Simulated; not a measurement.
# Au2Pb4, a composed functional: a self-consistent calculation at fixed positions

Program: an electronic-structure code (development build), plane waves with its own PAW datasets. The cell is strained, with displaced atoms. It was generated, and needn't be a real material.

## Input

Lengths are in Å, energies in eV and positions fractional. Keys for the starting density, mixing and convergence are left out.

```yaml
crystal:
  lattice:
    - [0.027482, 0.05494, 5.721827]
    - [3.68585, -3.634668, 2.843132]
    - [3.720341, 3.696641, -2.807538]
  atoms:
    - { symbol: Au, position: [0.250237, 0.00034, 0.991034] }
    - { symbol: Au, position: [0.729518, 0.996074, 0.979532] }
    - { symbol: Pb, position: [0.658752, 0.497692, 0.828162] }
    - { symbol: Pb, position: [0.152486, 0.166432, 0.494176] }
    - { symbol: Pb, position: [0.330429, 0.517487, 0.181641] }
    - { symbol: Pb, position: [0.829952, 0.834481, 0.485285] }
kpoints:
  mp_grid: { grid: [3, 2, 2], shift: [0, 0, 0] }
magnetization:
  spin_polarized: false
scf:
  occupations: { method: fermi_dirac }
hamiltonian:
  pseudopotentials: { kind: paw }
  xc: { exchange: pbesol, correlation: pbesol, exx: { coeff: 0.354 } }
basis:
  ecutwfc: 420
```

## Result

The hybrid ran on the mesh above. Its free energy and density were then corrected to a 4×4×4 mesh, by adding the change that a PBEsol run showed between the two meshes.

- Free energy: -73387.6138 eV per cell, -12231.2690 eV per atom (its zero depends on the PAW datasets)
- Valence electrons: 94
- k-points at the start of the run: 8
- Spin: not polarised

Electrons near each atom are the smooth valence density's integral over a sphere (radii in Å: Au 1.40, Pb 1.40). The spheres may overlap, only waves up to 11 Å⁻¹ are summed, and the values aren't ionic charges.

| Atom | Electrons |
|---|---|
| Au 1 | 17.86 |
| Au 2 | 17.86 |
| Pb 3 | 11.94 |
| Pb 4 | 11.95 |
| Pb 5 | 11.93 |
| Pb 6 | 11.95 |

Long-wave Fourier components of the smooth valence density, as its integral over the cell times exp(-iG·r), in electrons:

| h k l | d, Å | Re | Im |
|---|---|---|---|
| 0 0 1 | 5.273 | 19.8 | 1.24 |
| 0 1 0 | 5.186 | 21.2 | 1.37 |
| 1 0 0 | 4.565 | -1.68 | 0.12 |
| 1 1 0 | 4.548 | -0.34 | -0.84 |
| 1 0 -1 | 4.507 | -1.14 | 0.85 |
| 1 1 -1 | 4.481 | -2.20 | -0.26 |
| 0 1 1 | 3.703 | 11.7 | 2.86 |
| 0 1 -1 | 3.692 | 8.92 | -1.43 |
| 1 0 1 | 2.903 | -23.9 | -1.29 |
| 1 1 1 | 2.901 | 18.7 | -0.23 |
| 1 -1 0 | 2.863 | 19.5 | 1.29 |
| 2 1 -1 | 2.860 | 5.87 | 0.30 |
| 1 0 -2 | 2.858 | 22.3 | 0.71 |
| 1 -1 -1 | 2.851 | -22.8 | -0.83 |

This state isn't known to be the ground state.
